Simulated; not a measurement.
# I2Ge2Cd2, a composed functional: a self-consistent calculation at fixed positions

Program: an electronic-structure code (development build), plane waves with its own PAW datasets. The cell is a known structure type with other elements put in, then strained and with its atoms displaced. It was generated, and needn't be a real material.

## Input

Lengths are in Å, energies in eV and positions fractional. Keys for the starting density, mixing and convergence are left out.

```yaml
crystal:
  lattice:
    - [4.869652, 0.001552, 0.001428]
    - [-2.433482, 4.212818, -0.001431]
    - [0.002857, -0.001656, 9.727738]
  atoms:
    - { symbol: I, position: [0.032109, 0.041363, 0.029569] }
    - { symbol: I, position: [4.6e-05, 0.928685, 0.469908] }
    - { symbol: Ge, position: [0.318271, 0.666194, 0.719469] }
    - { symbol: Ge, position: [0.706731, 0.366975, 0.24023] }
    - { symbol: Cd, position: [0.213535, 0.632661, 0.216088] }
    - { symbol: Cd, position: [0.720478, 0.324044, 0.753638] }
kpoints:
  mp_grid: { grid: [4, 4, 2], shift: [0.5, 0.0, 0.5] }
magnetization:
  spin_polarized: false
scf:
  occupations: { method: fermi_dirac, width: 0.0282 }
  lower_state_search: "off"
hamiltonian:
  pseudopotentials: { kind: paw }
  xc: { exchange: { slater: 0.24, pbe: 0.76 }, correlation: pbesol }
basis:
  ecutwfc: 420
```

## Result

- Free energy: -39920.4419 eV per cell, -6653.4070 eV per atom (its zero depends on the PAW datasets)
- Energy extrapolated to zero smearing: -39920.4339 eV per cell
- Valence electrons: 102
- k-points at the start of the run: 16
- Spin: not polarised

Electrons near each atom are the smooth valence density's integral over a sphere (radii in Å: I 1.40, Ge 1.40, Cd 1.40). The spheres may overlap, only waves up to 11 Å⁻¹ are summed, and the values aren't ionic charges.

| Atom | Electrons |
|---|---|
| I 1 | 15.00 |
| I 2 | 14.97 |
| Ge 3 | 12.54 |
| Ge 4 | 12.84 |
| Cd 5 | 18.96 |
| Cd 6 | 18.69 |

Long-wave Fourier components of the smooth valence density, as its integral over the cell times exp(-iG·r), in electrons:

| h k l | d, Å | Re | Im |
|---|---|---|---|
| 0 0 1 | 9.728 | 2.73 | -5.73 |
| 0 0 2 | 4.864 | -29.6 | -12.0 |
| 1 0 0 | 4.218 | 18.3 | -1.80 |
| 1 -1 0 | 4.215 | -15.0 | -7.04 |
| 0 1 0 | 4.214 | -7.27 | 1.15 |
| 1 0 1 | 3.870 | -9.15 | -15.0 |
| 1 0 -1 | 3.869 | 11.5 | 9.59 |
| 1 -1 1 | 3.869 | -3.11 | 1.21 |
| 0 1 -1 | 3.867 | -9.14 | -9.36 |
| 1 -1 -1 | 3.867 | 0.86 | 8.76 |
| 0 1 1 | 3.866 | 7.18 | -7.48 |
| 0 0 3 | 3.243 | -5.69 | -12.9 |
| 1 0 2 | 3.187 | 16.4 | -3.85 |
| 1 -1 2 | 3.187 | 58.7 | 6.38 |

This state isn't known to be the ground state.
